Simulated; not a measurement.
# Mo6NaSe8, r2SCAN: a self-consistent calculation at fixed positions

Program: an electronic-structure code (development build), plane waves with its own PAW datasets. The cell is strained, with displaced atoms. It was generated, and needn't be a real material.

## Input

Lengths are in Å, energies in eV and positions fractional. Keys for the starting density, mixing and convergence are left out.

```yaml
crystal:
  lattice:
    - [4.847314, 2.789691, 4.029406]
    - [-4.903576, 2.836965, 4.064906]
    - [0.01281, -5.695927, 4.096168]
  atoms:
    - { symbol: Mo, position: [0.413971, 0.563578, 0.228823] }
    - { symbol: Mo, position: [0.217406, 0.415424, 0.563559] }
    - { symbol: Mo, position: [0.556235, 0.230935, 0.409314] }
    - { symbol: Mo, position: [0.576517, 0.452114, 0.752514] }
    - { symbol: Mo, position: [0.749431, 0.581737, 0.424269] }
    - { symbol: Mo, position: [0.446167, 0.762069, 0.598047] }
    - { symbol: Na, position: [0.0046, 0.998389, 0.993395] }
    - { symbol: Se, position: [0.754123, 0.38371, 0.117405] }
    - { symbol: Se, position: [0.107729, 0.757888, 0.356035] }
    - { symbol: Se, position: [0.376768, 0.119653, 0.751703] }
    - { symbol: Se, position: [0.246761, 0.632451, 0.892069] }
    - { symbol: Se, position: [0.868405, 0.224716, 0.612768] }
    - { symbol: Se, position: [0.598668, 0.903419, 0.250589] }
    - { symbol: Se, position: [0.239137, 0.215059, 0.22843] }
    - { symbol: Se, position: [0.767066, 0.773538, 0.767112] }
kpoints:
  mp_grid: { grid: [3, 3, 3], shift: [0.0, 0.5, 0.5] }
magnetization:
  spin_polarized: false
scf:
  occupations: { method: fermi_dirac }
  lower_state_search: "off"
hamiltonian:
  pseudopotentials: { kind: paw }
  xc: r2scan
basis:
  ecutwfc: 500
```

## Result

- Free energy: -75127.3487 eV per cell, -5008.4899 eV per atom (its zero depends on the PAW datasets)
- Energy extrapolated to zero smearing: -75127.2015 eV per cell
- Valence electrons: 221
- k-points at the start of the run: 14
- Spin: not polarised

Electrons near each atom are the smooth valence density's integral over a sphere (radii in Å: Mo 1.40, Na 1.40, Se 1.40). The spheres may overlap, only waves up to 11 Å⁻¹ are summed, and the values aren't ionic charges.

| Atom | Electrons |
|---|---|
| Mo 1 | 12.54 |
| Mo 2 | 12.41 |
| Mo 3 | 12.67 |
| Mo 4 | 12.62 |
| Mo 5 | 12.58 |
| Mo 6 | 12.63 |
| Na 7 | 8.23 |
| Se 8 | 15.10 |
| Se 9 | 15.01 |
| Se 10 | 15.07 |
| Se 11 | 15.09 |
| Se 12 | 15.04 |
| Se 13 | 15.09 |
| Se 14 | 15.05 |
| Se 15 | 15.10 |

Long-wave Fourier components of the smooth valence density, as its integral over the cell times exp(-iG·r), in electrons:

| h k l | d, Å | Re | Im |
|---|---|---|---|
| 0 0 1 | 7.015 | -27.0 | -2.56 |
| 0 1 0 | 6.972 | -23.5 | 0.85 |
| 1 0 0 | 6.892 | -31.7 | -0.62 |
| 0 1 1 | 4.966 | 3.07 | 3.71 |
| 1 0 1 | 4.951 | 6.22 | -4.57 |
| 1 1 0 | 4.928 | 7.70 | -0.82 |
| 0 1 -1 | 4.924 | 8.33 | 3.50 |
| 1 0 -1 | 4.882 | 11.0 | -4.19 |
| 1 -1 0 | 4.875 | 7.48 | -1.64 |
| 1 1 1 | 4.063 | 12.4 | 0.13 |
| 1 -1 1 | 4.011 | 0.87 | 2.97 |
| 1 1 -1 | 4.002 | 10.9 | -0.95 |
| 1 -1 -1 | 3.996 | 13.7 | -7.37 |
| 0 0 2 | 3.507 | -36.7 | -1.59 |

This state isn't known to be the ground state.
